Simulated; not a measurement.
# Si2S2Se2, PBE0: a self-consistent calculation at fixed positions

Program: an electronic-structure code (development build), plane waves with its own PAW datasets. The cell is a known structure type with other elements put in, then strained and with its atoms displaced. It was generated, and needn't be a real material.

## Input

Lengths are in Å, energies in eV and positions fractional. Keys for the starting density, mixing and convergence are left out.

```yaml
crystal:
  lattice:
    - [3.594889, 0.027631, -0.087708]
    - [0.027631, 3.600029, 0.035483]
    - [-0.199336, 0.080643, 7.926915]
  atoms:
    - { symbol: Si, position: [0.999007, 0.985842, 0.998618] }
    - { symbol: Si, position: [0.483965, 0.494954, 0.990433] }
    - { symbol: S, position: [0.000485, 0.49313, 0.616875] }
    - { symbol: S, position: [0.505286, 0.979489, 0.388667] }
    - { symbol: Se, position: [0.001294, 0.490667, 0.267478] }
    - { symbol: Se, position: [0.499581, 0.995342, 0.727437] }
kpoints:
  mp_grid: { grid: [3, 3, 2], shift: [0, 0, 0] }
magnetization:
  spin_polarized: false
scf:
  occupations: { method: fermi_dirac }
hamiltonian:
  pseudopotentials: { kind: paw }
  xc: pbe0
basis:
  ecutwfc: 420
```

## Result

The hybrid ran on the mesh above. Its free energy and density were then corrected to a 5×5×3 mesh, by adding the change that a PBE run showed between the two meshes.

- Free energy: -14013.8735 eV per cell, -2335.6456 eV per atom (its zero depends on the PAW datasets)
- Valence electrons: 52
- k-points at the start of the run: 10
- Spin: not polarised

Electrons near each atom are the smooth valence density's integral over a sphere (radii in Å: Si 1.40, S 1.32, Se 1.40). The spheres may overlap, only waves up to 11 Å⁻¹ are summed, and the values aren't ionic charges.

| Atom | Electrons |
|---|---|
| Si 1 | 3.28 |
| Si 2 | 3.28 |
| S 3 | 5.14 |
| S 4 | 5.11 |
| Se 5 | 14.80 |
| Se 6 | 14.85 |

Long-wave Fourier components of the smooth valence density, as its integral over the cell times exp(-iG·r), in electrons:

| h k l | d, Å | Re | Im |
|---|---|---|---|
| 0 0 1 | 7.918 | -5.17 | 0.30 |
| 0 0 2 | 3.959 | -19.4 | -0.54 |
| 0 1 0 | 3.599 | -0.03 | 0.03 |
| 1 0 0 | 3.591 | 0.03 | -0.17 |
| 1 0 -1 | 3.333 | 0.42 | 18.6 |
| 0 1 1 | 3.302 | -1.08 | 18.5 |
| 0 1 -1 | 3.251 | 0.26 | -18.6 |
| 1 0 1 | 3.211 | 0.43 | -18.7 |
| 1 0 -2 | 2.728 | -0.24 | -0.65 |
| 0 1 2 | 2.691 | 0.14 | -0.55 |
| 0 0 3 | 2.639 | 10.7 | 0.37 |
| 0 1 -2 | 2.636 | 0.41 | 1.36 |
| 1 0 2 | 2.596 | -0.33 | 0.95 |
| 1 1 0 | 2.563 | -21.9 | -0.92 |

This state isn't known to be the ground state.
